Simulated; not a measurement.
# Er2Cl6, PBE: a self-consistent calculation at fixed positions

Program: an electronic-structure code (development build), plane waves with its own PAW datasets. The cell is strained, with displaced atoms. It was generated, and needn't be a real material.

## Input

Lengths are in Å, energies in eV and positions fractional. Keys for the starting density, mixing and convergence are left out.

```yaml
crystal:
  lattice:
    - [3.389499, 5.901499, -0.000376]
    - [3.4012, -5.908277, -0.001362]
    - [2.246181, -0.002736, -5.928126]
  atoms:
    - { symbol: Er, position: [0.171652, 0.799548, 0.012456] }
    - { symbol: Er, position: [0.778035, 0.16174, 0.057121] }
    - { symbol: Cl, position: [0.226889, 0.208132, 0.762282] }
    - { symbol: Cl, position: [0.764687, 0.787845, 0.288161] }
    - { symbol: Cl, position: [0.434618, 0.107256, 0.220139] }
    - { symbol: Cl, position: [0.935359, 0.590678, 0.767176] }
    - { symbol: Cl, position: [0.620903, 0.963558, 0.755105] }
    - { symbol: Cl, position: [0.081269, 0.422882, 0.239007] }
kpoints:
  mp_grid: { grid: [3, 3, 3], shift: [0.0, 0.5, 0.5] }
magnetization:
  spin_polarized: false
scf:
  occupations: { method: fermi_dirac }
  lower_state_search: "off"
hamiltonian:
  pseudopotentials: { kind: paw }
  xc: pbe
basis:
  ecutwfc: 420
```

## Result

- Free energy: -30663.3953 eV per cell, -3832.9244 eV per atom (its zero depends on the PAW datasets)
- Energy extrapolated to zero smearing: -30662.7545 eV per cell
- Valence electrons: 86
- k-points at the start of the run: 14
- Spin: not polarised

Electrons near each atom are the smooth valence density's integral over a sphere (radii in Å: Er 1.40, Cl 1.28). The spheres may overlap, only waves up to 11 Å⁻¹ are summed, and the values aren't ionic charges.

| Atom | Electrons |
|---|---|
| Er 1 | 19.96 |
| Er 2 | 20.17 |
| Cl 3 | 6.13 |
| Cl 4 | 6.18 |
| Cl 5 | 6.40 |
| Cl 6 | 6.24 |
| Cl 7 | 6.21 |
| Cl 8 | 6.30 |

Long-wave Fourier components of the smooth valence density, as its integral over the cell times exp(-iG·r), in electrons:

| h k l | d, Å | Re | Im |
|---|---|---|---|
| 0 0 1 | 5.928 | 38.4 | -7.84 |
| 1 -1 0 | 5.905 | -28.1 | -1.03 |
| 0 1 0 | 5.597 | 18.7 | 0.07 |
| 1 0 0 | 5.588 | 14.4 | 3.17 |
| 0 1 1 | 4.906 | 10.8 | -1.60 |
| 1 0 1 | 4.900 | 16.3 | -1.44 |
| 1 -1 -1 | 4.184 | -29.8 | -7.66 |
| 1 -1 1 | 4.183 | -21.4 | 2.40 |
| 0 1 -1 | 3.553 | 15.9 | 2.86 |
| 1 0 -1 | 3.551 | 5.45 | -0.40 |
| 1 -2 0 | 3.348 | -25.7 | 2.19 |
| 2 -1 0 | 3.343 | -28.5 | -5.18 |
| 1 1 1 | 3.333 | 31.0 | 2.29 |
| 1 -2 -1 | 3.182 | -4.34 | -0.58 |

This state isn't known to be the ground state.
